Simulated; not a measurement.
# RbH, a composed functional: a self-consistent calculation at fixed positions

Program: an electronic-structure code (development build), plane waves with its own PAW datasets. The cell matches entry 4106785 of the Crystallography Open Database, at 0.975 times its volume per atom.

## Input

Lengths are in Å, energies in eV and positions fractional. Keys for the starting density, mixing and convergence are left out.

```yaml
crystal:
  lattice:
    - [0.0, 2.9873258, 2.9873258]
    - [2.9873258, 0.0, 2.9873258]
    - [2.9873258, 2.9873258, 0.0]
  atoms:
    - { symbol: Rb, position: [0.0, 0.0, 0.0] }
    - { symbol: H, position: [0.5, 0.5, 0.5] }
kpoints:
  mp_grid: { grid: [5, 5, 5], shift: [0.0, 0.0, 0.0] }
magnetization:
  spin_polarized: false
scf:
  occupations: { method: gaussian, width: 0.0373 }
  lower_state_search: "off"
hamiltonian:
  pseudopotentials: { kind: paw }
  xc:
    exchange: { pbe: { weight: 1.0, kappa: 1.113, mu: 0.2057 } }
    correlation: pbe
basis:
  ecutwfc: 420
```

## Result

- Free energy: -3278.8866 eV per cell, -1639.4433 eV per atom (its zero depends on the PAW datasets)
- Energy extrapolated to zero smearing: -3278.8866 eV per cell
- Valence electrons: 10
- k-points at the start of the run: 10
- Spin: not polarised

Electrons near each atom are the smooth valence density's integral over a sphere (radii in Å: Rb 1.40, H 0.66). The spheres may overlap, only waves up to 11 Å⁻¹ are summed, and the values aren't ionic charges.

| Atom | Electrons |
|---|---|
| Rb 1 | 7.46 |
| H 2 | 0.61 |

Long-wave Fourier components of the smooth valence density, as its integral over the cell times exp(-iG·r), in electrons:

| h k l | d, Å | Re | Im |
|---|---|---|---|
| 0 0 1 | 3.450 | 3.94 | 0.00 |
| 0 1 0 | 3.450 | 3.94 | 0.00 |
| 1 0 0 | 3.450 | 3.94 | 0.00 |
| 1 1 1 | 3.450 | 3.94 | 0.00 |
| 0 1 1 | 2.987 | 5.04 | 0.00 |
| 1 0 1 | 2.987 | 5.04 | 0.00 |
| 1 1 0 | 2.987 | 5.04 | 0.00 |
| 0 1 -1 | 2.112 | 2.64 | 0.00 |
| 1 0 -1 | 2.112 | 2.64 | 0.00 |
| 1 1 2 | 2.112 | 2.64 | 0.00 |
| 1 2 1 | 2.112 | 2.64 | 0.00 |
| 1 -1 0 | 2.112 | 2.64 | 0.00 |
| 2 1 1 | 2.112 | 2.64 | 0.00 |
| 0 1 2 | 1.801 | 0.93 | 0.00 |

This state isn't known to be the ground state.
